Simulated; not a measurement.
# Si2NdCo2, PBEsol: a self-consistent calculation at fixed positions

Program: an electronic-structure code (development build), plane waves with its own PAW datasets. The cell matches entry 1521865 of the Crystallography Open Database, at 1.040 times its volume per atom.

## Input

Lengths are in Å, energies in eV and positions fractional. Keys for the starting density, mixing and convergence are left out.

```yaml
crystal:
  lattice:
    - [0.0, 4.012705, 0.0]
    - [4.012705, 0.0, 0.0]
    - [2.006353, 2.006353, -5.020948]
  atoms:
    - { symbol: Si, position: [0.38, 0.38, 0.24] }
    - { symbol: Si, position: [0.62, 0.62, 0.76] }
    - { symbol: Nd, position: [0.0, 0.0, 0.0] }
    - { symbol: Co, position: [0.75, 0.25, 0.5] }
    - { symbol: Co, position: [0.25, 0.75, 0.5] }
kpoints:
  mp_grid: { grid: [5, 5, 4], shift: [0.5, 0.5, 0.5] }
magnetization:
  spin_polarized: false
scf:
  occupations: { method: fermi_dirac }
  lower_state_search: "off"
hamiltonian:
  pseudopotentials: { kind: paw }
  xc: pbesol
basis:
  ecutwfc: 420
```

## Result

- Free energy: -18666.8745 eV per cell, -3733.3749 eV per atom (its zero depends on the PAW datasets)
- Energy extrapolated to zero smearing: -18666.5570 eV per cell
- Valence electrons: 56
- k-points at the start of the run: 30
- Spin: not polarised

Electrons near each atom are the smooth valence density's integral over a sphere (radii in Å: Si 1.40, Nd 1.40, Co 1.39). The spheres may overlap, only waves up to 11 Å⁻¹ are summed, and the values aren't ionic charges.

| Atom | Electrons |
|---|---|
| Si 1 | 3.63 |
| Si 2 | 3.63 |
| Nd 3 | 11.55 |
| Co 4 | 16.74 |
| Co 5 | 16.74 |

Long-wave Fourier components of the smooth valence density, as its integral over the cell times exp(-iG·r), in electrons:

| h k l | d, Å | Re | Im |
|---|---|---|---|
| 0 0 1 | 5.021 | -19.6 | 0.00 |
| 0 1 0 | 3.726 | 5.72 | 0.00 |
| 0 1 1 | 3.726 | 5.72 | 0.00 |
| 1 0 0 | 3.726 | 5.72 | 0.00 |
| 1 0 1 | 3.726 | 5.72 | 0.00 |
| 1 1 1 | 2.837 | -16.7 | 0.00 |
| 1 -1 0 | 2.837 | -16.7 | 0.00 |
| 0 1 2 | 2.570 | 5.97 | 0.00 |
| 0 1 -1 | 2.570 | 5.97 | 0.00 |
| 1 0 2 | 2.570 | 5.97 | 0.00 |
| 1 0 -1 | 2.570 | 5.97 | 0.00 |
| 0 0 2 | 2.510 | 26.5 | 0.00 |
| 1 -1 1 | 2.470 | 27.3 | 0.00 |
| 1 -1 -1 | 2.470 | 27.3 | 0.00 |

This state isn't known to be the ground state.
